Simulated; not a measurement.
# As2Mn2Rb2, PBE: a self-consistent calculation at fixed positions

Program: an electronic-structure code (development build), plane waves with its own PAW datasets. The cell is a slab in vacuum. It was generated, and needn't be a real material.

## Input

Lengths are in Å, energies in eV and positions fractional. Keys for the starting density, mixing and convergence are left out.

```yaml
crystal:
  lattice:
    - [4.491308, 0.0, 0.0]
    - [-0.035954, -8.099429, 0.0]
    - [0.0, 0.0, 13.112803]
  atoms:
    - { symbol: As, position: [0.003803, 0.176792, 0.236497] }
    - { symbol: As, position: [0.513302, 0.829988, 0.088916] }
    - { symbol: Mn, position: [0.997267, 0.997494, 0.072049] }
    - { symbol: Mn, position: [0.528469, 0.00758, 0.2614] }
    - { symbol: Rb, position: [0.968799, 0.630392, 0.251744] }
    - { symbol: Rb, position: [0.51319, 0.38139, 0.076173] }
kpoints:
  mp_grid: { grid: [4, 3, 1], shift: [0.0, 0.5, 0.0] }
magnetization:
  spin_polarized: false
scf:
  occupations: { method: fermi_dirac }
  lower_state_search: "off"
hamiltonian:
  pseudopotentials: { kind: paw }
  xc: pbe
basis:
  ecutwfc: 420
```

## Result

- Free energy: -24039.5512 eV per cell, -4006.5919 eV per atom (its zero depends on the PAW datasets)
- Energy extrapolated to zero smearing: -24039.2818 eV per cell
- Valence electrons: 78
- k-points at the start of the run: 7
- Spin: not polarised

Electrons near each atom are the smooth valence density's integral over a sphere (radii in Å: As 1.40, Mn 1.40, Rb 1.40). The spheres may overlap, only waves up to 11 Å⁻¹ are summed, and the values aren't ionic charges.

| Atom | Electrons |
|---|---|
| As 1 | 13.93 |
| As 2 | 13.92 |
| Mn 3 | 14.03 |
| Mn 4 | 14.00 |
| Rb 5 | 7.46 |
| Rb 6 | 7.45 |

Long-wave Fourier components of the smooth valence density, as the integral over the cell of the density times exp(-iG·r), in electrons:

| h k l | d, Å | Re | Im |
|---|---|---|---|
| 0 0 1 | 13.113 | 33.3 | -55.9 |
| 0 1 0 | 8.099 | 30.6 | -0.32 |
| 0 1 1 | 6.891 | 9.41 | -16.9 |
| 0 1 -1 | 6.891 | 16.3 | 27.0 |
| 0 0 2 | 6.556 | -15.8 | -29.5 |
| 0 1 2 | 5.096 | -1.28 | -1.26 |
| 0 1 -2 | 5.096 | -10.8 | 20.9 |
| 1 0 0 | 4.491 | 0.15 | 4.90 |
| 0 0 3 | 4.371 | 1.63 | -0.28 |
| 1 0 1 | 4.249 | 1.25 | -0.80 |
| 1 0 -1 | 4.249 | -6.54 | 3.41 |
| 0 2 0 | 4.050 | 10.2 | -0.18 |
| 1 -1 0 | 3.935 | 1.62 | 14.1 |
| 1 1 0 | 3.920 | -1.37 | -10.8 |

This state isn't known to be the ground state. Spin polarisation was switched off, and a magnetic state may lie much lower.
